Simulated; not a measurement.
# Sn4Pd4Ce4, r2SCAN: a self-consistent calculation at fixed positions

Program: an electronic-structure code (development build), plane waves with its own PAW datasets. The cell is a slab in vacuum. It was generated, and needn't be a real material.

## Input

Lengths are in Å, energies in eV and positions fractional. Keys for the starting density, mixing and convergence are left out.

```yaml
crystal:
  lattice:
    - [7.863478, 0.0, 0.0]
    - [-0.061852, 7.419855, 0.0]
    - [0.0, 0.0, 12.156813]
  atoms:
    - { symbol: Sn, position: [0.417653, 0.286506, 0.095853] }
    - { symbol: Sn, position: [0.891397, 0.202614, 0.289135] }
    - { symbol: Sn, position: [0.112333, 0.811406, 0.085521] }
    - { symbol: Sn, position: [0.578278, 0.707732, 0.279804] }
    - { symbol: Pd, position: [0.076286, 0.225392, 0.0995] }
    - { symbol: Pd, position: [0.577181, 0.317006, 0.282506] }
    - { symbol: Pd, position: [0.417668, 0.703751, 0.093549] }
    - { symbol: Pd, position: [0.945103, 0.793584, 0.269685] }
    - { symbol: Ce, position: [0.703917, 0.99409, 0.07619] }
    - { symbol: Ce, position: [0.222801, 0.517347, 0.281169] }
    - { symbol: Ce, position: [0.843815, 0.528434, 0.08542] }
    - { symbol: Ce, position: [0.308044, 0.008434, 0.27452] }
kpoints:
  mp_grid: { grid: [3, 3, 1], shift: [0.5, 0.5, 0.0] }
magnetization:
  spin_polarized: false
scf:
  occupations: { method: gaussian, width: 0.2677 }
  lower_state_search: standard
hamiltonian:
  pseudopotentials: { kind: paw }
  xc: r2scan
basis:
  ecutwfc: 500
```

## Result

- Free energy: -78456.7326 eV per cell, -6538.0611 eV per atom (its zero depends on the PAW datasets)
- Energy extrapolated to zero smearing: -78456.2250 eV per cell
- Valence electrons: 176
- k-points at the start of the run: 5
- Spin: not polarised

Electrons near each atom are the smooth valence density's integral over a sphere (radii in Å: Sn 1.40, Pd 1.40, Ce 1.40). The spheres may overlap, only waves up to 11 Å⁻¹ are summed, and the values aren't ionic charges.

| Atom | Electrons |
|---|---|
| Sn 1 | 12.36 |
| Sn 2 | 12.25 |
| Sn 3 | 12.45 |
| Sn 4 | 12.35 |
| Pd 5 | 17.28 |
| Pd 6 | 17.32 |
| Pd 7 | 17.36 |
| Pd 8 | 17.27 |
| Ce 9 | 9.26 |
| Ce 10 | 9.30 |
| Ce 11 | 9.30 |
| Ce 12 | 9.31 |

Long-wave Fourier components of the smooth valence density, as the integral over the cell of the density times exp(-iG·r), in electrons:

| h k l | d, Å | Re | Im |
|---|---|---|---|
| 0 0 1 | 12.157 | 55.6 | -128 |
| 1 0 0 | 7.863 | -0.63 | -4.44 |
| 0 1 0 | 7.420 | -2.07 | 2.54 |
| 1 0 1 | 6.602 | 2.49 | -11.2 |
| 1 0 -1 | 6.602 | 1.98 | -13.7 |
| 0 1 1 | 6.333 | 2.19 | 5.61 |
| 0 1 -1 | 6.333 | -0.01 | 0.76 |
| 0 0 2 | 6.078 | -38.7 | -41.3 |
| 1 -1 0 | 5.419 | 11.3 | -0.42 |
| 1 1 0 | 5.374 | 19.1 | 0.98 |
| 1 -1 1 | 4.950 | -1.25 | -2.87 |
| 1 -1 -1 | 4.950 | 6.60 | 16.9 |
| 1 1 1 | 4.915 | 3.64 | -21.8 |
| 1 1 -1 | 4.915 | -2.51 | 10.0 |

This state isn't known to be the ground state. Spin polarisation was switched off, and a magnetic state may lie much lower.
